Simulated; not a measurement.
# Zr2O2Ga2, PBE0: a self-consistent calculation at fixed positions

Program: an electronic-structure code (development build), plane waves with its own PAW datasets. The cell is a known structure type with other elements put in, at an estimated volume. It was generated, and needn't be a real material.

## Input

Lengths are in Å, energies in eV and positions fractional. Keys for the starting density, mixing and convergence are left out.

```yaml
crystal:
  lattice:
    - [3.646962, 0.0, 0.0]
    - [0.0, 3.646962, 0.0]
    - [0.0, 0.0, 8.216025]
  atoms:
    - { symbol: Zr, position: [0.0, 0.5, 0.27] }
    - { symbol: Zr, position: [0.5, 0.0, 0.73] }
    - { symbol: O, position: [0.0, 0.5, 0.625] }
    - { symbol: O, position: [0.5, 0.0, 0.375] }
    - { symbol: Ga, position: [0.0, 0.0, 0.0] }
    - { symbol: Ga, position: [0.5, 0.5, 0.0] }
kpoints:
  mp_grid: { grid: [3, 3, 1], shift: [0, 0, 0] }
magnetization:
  spin_polarized: false
scf:
  occupations: { method: fermi_dirac }
hamiltonian:
  pseudopotentials: { kind: paw }
  xc: pbe0
basis:
  ecutwfc: 420
```

## Result

The hybrid ran on the mesh above. Its free energy and density were then corrected to a 5×5×3 mesh, by adding the change that a PBE run showed between the two meshes.

- Free energy: -17073.2761 eV per cell, -2845.5460 eV per atom (its zero depends on the PAW datasets)
- Valence electrons: 62
- k-points at the start of the run: 3
- Spin: not polarised

Electrons near each atom are the smooth valence density's integral over a sphere (radii in Å: Zr 1.40, O 0.95, Ga 1.40). The spheres may overlap, only waves up to 11 Å⁻¹ are summed, and the values aren't ionic charges.

| Atom | Electrons |
|---|---|
| Zr 1 | 9.54 |
| Zr 2 | 9.54 |
| O 3 | 5.45 |
| O 4 | 5.45 |
| Ga 5 | 12.33 |
| Ga 6 | 12.33 |

Long-wave Fourier components of the smooth valence density, as its integral over the cell times exp(-iG·r), in electrons:

| h k l | d, Å | Re | Im |
|---|---|---|---|
| 0 0 1 | 8.216 | 13.6 | 0.00 |
| 0 0 2 | 4.108 | 6.00 | 0.00 |
| 0 1 1 | 3.333 | 0.00 | 5.98 |
| 0 1 -1 | 3.333 | 0.00 | -5.98 |
| 1 0 1 | 3.333 | 0.00 | -5.98 |
| 1 0 -1 | 3.333 | 0.00 | 5.98 |
| 0 0 3 | 2.739 | 26.4 | 0.00 |
| 0 1 2 | 2.727 | 0.00 | 5.99 |
| 0 1 -2 | 2.727 | 0.00 | -5.99 |
| 1 0 2 | 2.727 | 0.00 | -5.99 |
| 1 0 -2 | 2.727 | 0.00 | 5.99 |
| 1 1 0 | 2.579 | -0.91 | 0.00 |
| 1 -1 0 | 2.579 | -0.91 | 0.00 |
| 1 1 1 | 2.460 | 22.6 | 0.00 |

This state isn't known to be the ground state.
